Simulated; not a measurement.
# Cu2Sc2O4, r2SCAN +U: a self-consistent calculation at fixed positions

Program: an electronic-structure code (development build), plane waves with its own PAW datasets. The cell matches entry 4000168 of the Crystallography Open Database, at 1.019 times its volume per atom.

## Input

Lengths are in Å, energies in eV and positions fractional. Keys for the starting density, mixing and convergence are left out.

```yaml
crystal:
  lattice:
    - [3.2674321, 0.0, 0.0]
    - [-1.63371605, 2.82968153, 0.0]
    - [0.0, 0.0, 11.50725349]
  atoms:
    - { symbol: Cu, position: [0.3333, 0.6667, 0.25] }
    - { symbol: Cu, position: [0.6666, 0.3333, 0.75] }
    - { symbol: Sc, position: [0.0, 0.0, 0.0] }
    - { symbol: Sc, position: [0.0, 0.0, 0.5] }
    - { symbol: O, position: [0.3333, 0.6667, 0.09] }
    - { symbol: O, position: [0.6666, 0.3333, 0.59] }
    - { symbol: O, position: [0.3333, 0.6667, 0.41] }
    - { symbol: O, position: [0.6667, 0.3334, 0.91] }
kpoints:
  mp_grid: { grid: [6, 6, 2], shift: [0.0, 0.0, 0.5] }
magnetization:
  spin_polarized: false
scf:
  occupations: { method: fermi_dirac, width: 0.0212 }
hamiltonian:
  pseudopotentials: { kind: paw }
  xc: r2scan
  hubbard:
    projectors: all-electron-ortho-atomic
    sites: [{ species: Cu, l: d, u_eff: 5.99 }]
basis:
  ecutwfc: 500
```

## Result

- Free energy: -19826.7404 eV per cell, -2478.3425 eV per atom (its zero depends on the PAW datasets)
- Energy extrapolated to zero smearing: -19826.7404 eV per cell
- Valence electrons: 84
- k-points at the start of the run: 36
- Spin: not polarised

Electrons near each atom are the smooth valence density's integral over a sphere (radii in Å: Cu 1.40, Sc 1.40, O 0.95). The spheres may overlap, only waves up to 11 Å⁻¹ are summed, and the values aren't ionic charges.

| Atom | Electrons |
|---|---|
| Cu 1 | 18.99 |
| Cu 2 | 18.99 |
| Sc 3 | 9.78 |
| Sc 4 | 9.78 |
| O 5 | 5.77 |
| O 6 | 5.77 |
| O 7 | 5.77 |
| O 8 | 5.77 |

Eigenvalues of the Hubbard occupation matrices (for one spin):

- Cu 1 3d: 0.90 1.00 1.00 1.00 1.00
- Cu 2 3d: 0.90 1.00 1.00 1.00 1.00

Long-wave Fourier components of the smooth valence density, as its integral over the cell times exp(-iG·r), in electrons:

| h k l | d, Å | Re | Im |
|---|---|---|---|
| 0 0 2 | 5.754 | -7.30 | 0.00 |
| 0 0 4 | 2.877 | 29.7 | 0.00 |
| 0 1 0 | 2.830 | -11.1 | 0.00 |
| 1 0 0 | 2.830 | -11.1 | -0.01 |
| 1 -1 0 | 2.830 | -11.1 | -0.01 |
| 0 1 1 | 2.748 | 32.1 | 0.00 |
| 0 1 -1 | 2.748 | -32.2 | 0.00 |
| 1 0 1 | 2.748 | -32.1 | -0.01 |
| 1 0 -1 | 2.748 | 32.1 | 0.01 |
| 1 -1 1 | 2.748 | 32.1 | 0.01 |
| 1 -1 -1 | 2.748 | -32.1 | -0.01 |
| 0 1 2 | 2.539 | 20.8 | 0.00 |
| 0 1 -2 | 2.539 | 20.8 | 0.00 |
| 1 0 2 | 2.539 | 20.8 | 0.01 |

This state isn't known to be the ground state.
